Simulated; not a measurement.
# CuCl2Ca2O2, PBE: a self-consistent calculation at fixed positions

Program: an electronic-structure code (development build), plane waves with its own PAW datasets. The cell is strained, with displaced atoms. It was generated, and needn't be a real material.

## Input

Lengths are in Å, energies in eV and positions fractional. Keys for the starting density, mixing and convergence are left out.

```yaml
crystal:
  lattice:
    - [0.007183, 3.954876, -0.033388]
    - [3.959194, 0.007183, 0.020387]
    - [1.943573, 2.045906, -7.660718]
  atoms:
    - { symbol: Cu, position: [0.424964, 0.568036, 0.978023] }
    - { symbol: Cl, position: [0.307001, 0.356619, 0.382713] }
    - { symbol: Cl, position: [0.697959, 0.722693, 0.615443] }
    - { symbol: Ca, position: [0.105199, 0.068717, 0.799162] }
    - { symbol: Ca, position: [0.908304, 0.909651, 0.248257] }
    - { symbol: O, position: [0.481075, 0.991441, 0.032488] }
    - { symbol: O, position: [0.964194, 0.555395, 0.980223] }
kpoints:
  mp_grid: { grid: [5, 5, 3], shift: [0.5, 0.0, 0.5] }
magnetization:
  spin_polarized: false
scf:
  occupations: { method: fermi_dirac }
  lower_state_search: "off"
hamiltonian:
  pseudopotentials: { kind: paw }
  xc: pbe
basis:
  ecutwfc: 420
```

## Result

- Free energy: -13560.8526 eV per cell, -1937.2647 eV per atom (its zero depends on the PAW datasets)
- Energy extrapolated to zero smearing: -13560.8410 eV per cell
- Valence electrons: 65
- k-points at the start of the run: 38
- Spin: not polarised

Electrons near each atom are the smooth valence density's integral over a sphere (radii in Å: Cu 1.40, Cl 1.28, Ca 1.40, O 0.95). The spheres may overlap, only waves up to 11 Å⁻¹ are summed, and the values aren't ionic charges.

| Atom | Electrons |
|---|---|
| Cu 1 | 19.13 |
| Cl 2 | 6.25 |
| Cl 3 | 6.25 |
| Ca 4 | 8.52 |
| Ca 5 | 8.37 |
| O 6 | 5.60 |
| O 7 | 5.66 |

Long-wave Fourier components of the smooth valence density, as its integral over the cell times exp(-iG·r), in electrons:

| h k l | d, Å | Re | Im |
|---|---|---|---|
| 0 0 1 | 7.653 | 22.7 | 1.56 |
| 1 0 1 | 3.845 | -7.60 | -8.61 |
| 0 1 0 | 3.842 | -6.10 | 10.4 |
| 0 0 2 | 3.826 | 13.9 | 7.29 |
| 0 1 1 | 3.823 | -9.74 | 4.93 |
| 1 0 0 | 3.813 | -6.46 | -7.12 |
| 1 0 2 | 3.151 | -10.7 | -4.26 |
| 0 1 -1 | 3.144 | -9.12 | 8.64 |
| 0 1 2 | 3.112 | -16.2 | 1.31 |
| 1 0 -1 | 3.100 | -12.1 | -6.55 |
| 1 1 1 | 2.803 | 21.4 | -0.20 |
| 1 -1 0 | 2.793 | 17.4 | 8.67 |
| 1 -1 1 | 2.640 | -1.50 | 7.98 |
| 1 1 2 | 2.636 | -0.65 | 6.21 |

This state isn't known to be the ground state.
